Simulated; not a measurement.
# Mn2F4, PBE0: a self-consistent calculation at fixed positions

Program: an electronic-structure code (development build), plane waves with its own PAW datasets. The cell is strained, with displaced atoms. It was generated, and needn't be a real material.

## Input

Lengths are in Å, energies in eV and positions fractional. Keys for the starting density, mixing and convergence are left out.

```yaml
crystal:
  lattice:
    - [4.881667, 0.083892, -0.048106]
    - [0.083892, 4.949622, -0.094795]
    - [-0.032672, -0.064382, 3.281351]
  atoms:
    - { symbol: Mn, position: [0.963856, 0.978524, 0.034468], spin: -4.5 }
    - { symbol: Mn, position: [0.475792, 0.460253, 0.527653], spin: 4.5 }
    - { symbol: F, position: [0.299588, 0.281673, 0.054078] }
    - { symbol: F, position: [0.160111, 0.815617, 0.460494] }
    - { symbol: F, position: [0.708161, 0.677545, 0.003059] }
    - { symbol: F, position: [0.823936, 0.206534, 0.415843] }
kpoints:
  mp_grid: { grid: [4, 4, 6], shift: [0, 0, 0] }
magnetization:
  spin_polarized: true
scf:
  occupations: { method: fermi_dirac }
hamiltonian:
  pseudopotentials: { kind: paw }
  xc: pbe0
basis:
  ecutwfc: 420
```

## Result

- Free energy: -11034.2565 eV per cell, -1839.0428 eV per atom (its zero depends on the PAW datasets)
- Energy extrapolated to zero smearing: -11034.2565 eV per cell
- Valence electrons: 58
- k-points at the start of the run: 52
- Spin: collinear
- Total spin moment of the cell: about 0.0 μB

Electrons near each atom are the smooth valence density's integral over a sphere (radii in Å: Mn 1.40, F 0.96). The spheres may overlap, only waves up to 11 Å⁻¹ are summed, and the values aren't ionic charges. The spin moments are the program's own, from other spheres that don't overlap.

| Atom | Electrons | Spin moment, μB |
|---|---|---|
| Mn 1 | 14.84 | -3.81 |
| Mn 2 | 13.98 | 4.09 |
| F 3 | 6.78 | 0.05 |
| F 4 | 6.80 | -0.05 |
| F 5 | 6.77 | -0.01 |
| F 6 | 6.84 | -0.04 |

Long-wave Fourier components of the smooth valence density, as its integral over the cell times exp(-iG·r), in electrons:

| h k l | d, Å | Re | Im |
|---|---|---|---|
| 0 1 0 | 4.945 | 0.52 | -2.22 |
| 1 0 0 | 4.879 | 2.59 | 1.35 |
| 1 1 0 | 3.533 | 22.8 | 7.08 |
| 1 -1 0 | 3.416 | 25.9 | -2.78 |
| 0 0 1 | 3.279 | 0.59 | -6.88 |
| 0 1 -1 | 2.782 | 14.7 | 7.88 |
| 1 0 -1 | 2.746 | 10.8 | 9.28 |
| 1 0 1 | 2.698 | 11.5 | -0.80 |
| 0 1 1 | 2.686 | 9.84 | -1.32 |
| 0 2 0 | 2.472 | 1.90 | 5.94 |
| 1 1 -1 | 2.454 | -16.9 | 1.26 |
| 2 0 0 | 2.439 | 3.77 | 6.63 |
| 1 -1 1 | 2.381 | 15.5 | 1.75 |
| 1 1 1 | 2.356 | -15.3 | -3.61 |

This state isn't known to be the ground state.
